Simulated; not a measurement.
# Ni2O8Mn3, r2SCAN: a self-consistent calculation at fixed positions

Program: an electronic-structure code (development build), plane waves with its own PAW datasets. The cell is a known structure type with other elements put in, at an estimated volume. It was generated, and needn't be a real material.

## Input

Lengths are in Å, energies in eV and positions fractional. Keys for the starting density, mixing and convergence are left out.

```yaml
crystal:
  lattice:
    - [4.82074063, 2.80194643, 0.0]
    - [4.82074063, -2.80194643, 0.0]
    - [1.12791916, 0.0, -4.7528875]
  atoms:
    - { symbol: Ni, position: [0.2803, 0.2803, 0.5693] }
    - { symbol: Ni, position: [0.7197, 0.7197, 0.4307] }
    - { symbol: O, position: [0.346, 0.8916, 0.6335] }
    - { symbol: O, position: [0.1084, 0.654, 0.3665] }
    - { symbol: O, position: [0.654, 0.1084, 0.3665] }
    - { symbol: O, position: [0.8916, 0.346, 0.6335] }
    - { symbol: O, position: [0.1021, 0.1021, 0.1366] }
    - { symbol: O, position: [0.8979, 0.8979, 0.8634] }
    - { symbol: O, position: [0.3964, 0.3964, 0.8887] }
    - { symbol: O, position: [0.6036, 0.6036, 0.1113] }
    - { symbol: Mn, position: [0.2589, 0.7411, 0.0] }
    - { symbol: Mn, position: [0.7411, 0.2589, 0.0] }
    - { symbol: Mn, position: [0.0, 0.0, 0.5] }
kpoints:
  mp_grid: { grid: [4, 4, 4], shift: [0.0, 0.0, 0.0] }
magnetization:
  spin_polarized: false
scf:
  occupations: { method: gaussian, width: 0.0288 }
  lower_state_search: "off"
hamiltonian:
  pseudopotentials: { kind: paw }
  xc: r2scan
basis:
  ecutwfc: 500
```

## Result

- Free energy: -27945.8548 eV per cell, -2149.6811 eV per atom (its zero depends on the PAW datasets)
- Energy extrapolated to zero smearing: -27945.8504 eV per cell
- Valence electrons: 129
- k-points at the start of the run: 24
- Spin: not polarised

Electrons near each atom are the smooth valence density's integral over a sphere (radii in Å: Ni 1.38, O 0.95, Mn 1.40). The spheres may overlap, only waves up to 11 Å⁻¹ are summed, and the values aren't ionic charges.

| Atom | Electrons |
|---|---|
| Ni 1 | 17.85 |
| Ni 2 | 17.85 |
| O 3 | 5.75 |
| O 4 | 5.75 |
| O 5 | 5.75 |
| O 6 | 5.75 |
| O 7 | 5.73 |
| O 8 | 5.73 |
| O 9 | 5.68 |
| O 10 | 5.68 |
| Mn 11 | 16.05 |
| Mn 12 | 16.05 |
| Mn 13 | 16.18 |

Long-wave Fourier components of the smooth valence density, as its integral over the cell times exp(-iG·r), in electrons:

| h k l | d, Å | Re | Im |
|---|---|---|---|
| 0 1 0 | 4.811 | 7.51 | 0.00 |
| 1 0 0 | 4.811 | 7.51 | 0.00 |
| 0 0 1 | 4.753 | -15.0 | 0.00 |
| 1 1 0 | 4.691 | 15.8 | 0.00 |
| 1 1 1 | 3.807 | 35.9 | 0.00 |
| 0 1 1 | 3.601 | 3.02 | 0.00 |
| 1 0 1 | 3.601 | 3.02 | 0.00 |
| 0 1 -1 | 3.197 | -21.3 | 0.00 |
| 1 0 -1 | 3.197 | -21.3 | 0.00 |
| 1 1 -1 | 3.009 | 38.4 | 0.00 |
| 1 -1 0 | 2.802 | 17.1 | 0.00 |
| 1 2 0 | 2.731 | 21.2 | 0.00 |
| 2 1 0 | 2.731 | 21.2 | 0.00 |
| 1 2 1 | 2.606 | -29.8 | 0.00 |

This state isn't known to be the ground state.
